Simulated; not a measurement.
# In2Hg2H6Li2Eu2, PBE: a self-consistent calculation at fixed positions

Program: an electronic-structure code (development build), plane waves with its own PAW datasets. The cell is a stack of two films. It was generated, and needn't be a real material.

## Input

Lengths are in Å, energies in eV and positions fractional. Keys for the starting density, mixing and convergence are left out.

```yaml
crystal:
  lattice:
    - [4.377617, -0.01934, -0.012611]
    - [0.682644, -3.625756, -0.014004]
    - [-0.0417, 0.048549, 14.64861]
  atoms:
    - { symbol: In, position: [0.712156, 0.035774, 0.161236] }
    - { symbol: In, position: [0.572993, 0.590651, 0.389207] }
    - { symbol: Hg, position: [0.252067, 0.696457, 0.066592] }
    - { symbol: Hg, position: [0.126737, 0.324363, 0.271628] }
    - { symbol: H, position: [0.384142, 0.554317, 0.663635] }
    - { symbol: H, position: [0.390768, 0.532353, 0.902645] }
    - { symbol: H, position: [0.843693, 0.066347, 0.663467] }
    - { symbol: H, position: [0.89301, 0.068726, 0.904173] }
    - { symbol: H, position: [0.399609, 0.045127, 0.552938] }
    - { symbol: H, position: [0.388519, 0.056374, 0.786065] }
    - { symbol: Li, position: [0.407044, 0.064806, 0.662597] }
    - { symbol: Li, position: [0.35061, 0.051737, 0.89689] }
    - { symbol: Eu, position: [0.870797, 0.552568, 0.546138] }
    - { symbol: Eu, position: [0.880024, 0.580885, 0.789995] }
kpoints:
  mp_grid: { grid: [4, 5, 2], shift: [0.5, 0.5, 0.5] }
magnetization:
  spin_polarized: false
scf:
  occupations: { method: fermi_dirac }
  lower_state_search: "off"
hamiltonian:
  pseudopotentials: { kind: paw }
  xc: pbe
basis:
  ecutwfc: 420
```

## Result

- Free energy: -56848.1313 eV per cell, -4060.5808 eV per atom (its zero depends on the PAW datasets)
- Energy extrapolated to zero smearing: -56847.3029 eV per cell
- Valence electrons: 112
- k-points at the start of the run: 20
- Spin: not polarised

Electrons near each atom are the smooth valence density's integral over a sphere (radii in Å: In 1.40, Hg 1.40, H 0.66, Li 1.40, Eu 1.40). The spheres may overlap, only waves up to 11 Å⁻¹ are summed, and the values aren't ionic charges.

| Atom | Electrons |
|---|---|
| In 1 | 11.42 |
| In 2 | 11.50 |
| Hg 3 | 18.56 |
| Hg 4 | 18.61 |
| H 5 | 0.62 |
| H 6 | 0.62 |
| H 7 | 0.63 |
| H 8 | 0.61 |
| H 9 | 0.63 |
| H 10 | 0.65 |
| Li 11 | 3.26 |
| Li 12 | 3.03 |
| Eu 13 | 14.82 |
| Eu 14 | 14.67 |

Long-wave Fourier components of the smooth valence density, as its integral over the cell times exp(-iG·r), in electrons:

| h k l | d, Å | Re | Im |
|---|---|---|---|
| 0 0 1 | 14.648 | 1.23 | -17.1 |
| 0 0 2 | 7.324 | -9.83 | -8.50 |
| 0 0 3 | 4.883 | -9.20 | -5.73 |
| 1 0 0 | 4.298 | 12.5 | 0.26 |
| 1 0 -1 | 4.129 | 13.0 | -22.0 |
| 1 0 1 | 4.120 | -15.9 | -13.6 |
| 1 0 -2 | 3.714 | -7.83 | 0.15 |
| 1 0 2 | 3.700 | -13.3 | -5.14 |
| 0 0 4 | 3.662 | 3.16 | -27.7 |
| 0 1 0 | 3.623 | -24.9 | 10.3 |
| 0 1 -1 | 3.522 | 24.4 | 9.85 |
| 0 1 1 | 3.511 | 3.82 | 4.39 |
| 0 1 -2 | 3.256 | -8.69 | 31.2 |
| 0 1 2 | 3.239 | 3.53 | 9.00 |

This state isn't known to be the ground state.
